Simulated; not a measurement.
# Si4Zr2, r2SCAN: a self-consistent calculation at fixed positions

Program: an electronic-structure code (development build), plane waves with its own PAW datasets. The cell is a known structure type with other elements put in, at an estimated volume. It was generated, and needn't be a real material.

## Input

Lengths are in Å, energies in eV and positions fractional. Keys for the starting density, mixing and convergence are left out.

```yaml
crystal:
  lattice:
    - [3.715876, 0.0, 0.0]
    - [1.857938, -7.342417, 0.0]
    - [0.0, 0.0, -3.687732]
  atoms:
    - { symbol: Si, position: [0.75, 0.5, 0.75] }
    - { symbol: Si, position: [0.25, 0.5, 0.25] }
    - { symbol: Zr, position: [0.106, 0.788, 0.75] }
    - { symbol: Zr, position: [0.894, 0.212, 0.25] }
    - { symbol: Si, position: [0.441, 0.118, 0.75] }
    - { symbol: Si, position: [0.559, 0.882, 0.25] }
kpoints:
  mp_grid: { grid: [5, 3, 5], shift: [0.0, 0.0, 0.5] }
magnetization:
  spin_polarized: false
scf:
  occupations: { method: cold, width: 0.1599 }
  lower_state_search: "off"
hamiltonian:
  pseudopotentials: { kind: paw }
  xc: r2scan
basis:
  ecutwfc: 500
```

## Result

- Free energy: -10950.1513 eV per cell, -1825.0252 eV per atom (its zero depends on the PAW datasets)
- Energy extrapolated to zero smearing: -10950.1508 eV per cell
- Valence electrons: 40
- k-points at the start of the run: 24
- Spin: not polarised

Electrons near each atom are the smooth valence density's integral over a sphere (radii in Å: Si 1.40, Zr 1.40). The spheres may overlap, only waves up to 11 Å⁻¹ are summed, and the values aren't ionic charges.

| Atom | Electrons |
|---|---|
| Si 1 | 3.44 |
| Si 2 | 3.44 |
| Zr 3 | 10.21 |
| Zr 4 | 10.21 |
| Si 5 | 3.55 |
| Si 6 | 3.55 |

Long-wave Fourier components of the smooth valence density, as its integral over the cell times exp(-iG·r), in electrons:

| h k l | d, Å | Re | Im |
|---|---|---|---|
| 0 1 0 | 7.342 | 3.23 | 0.00 |
| 0 2 0 | 3.671 | -9.36 | 0.00 |
| 1 0 0 | 3.602 | 8.23 | 0.00 |
| 1 1 0 | 3.602 | 8.23 | 0.00 |
| 0 1 1 | 3.295 | -10.9 | 0.00 |
| 0 1 -1 | 3.295 | 10.9 | 0.00 |
| 1 2 0 | 2.960 | -5.79 | 0.00 |
| 1 -1 0 | 2.960 | -5.79 | 0.00 |
| 0 2 1 | 2.602 | -3.13 | 0.00 |
| 0 2 -1 | 2.602 | 3.13 | 0.00 |
| 1 0 1 | 2.577 | 5.18 | 0.00 |
| 1 0 -1 | 2.577 | -5.18 | 0.00 |
| 1 1 1 | 2.577 | -5.18 | 0.00 |
| 1 1 -1 | 2.577 | 5.18 | 0.00 |

This state isn't known to be the ground state.
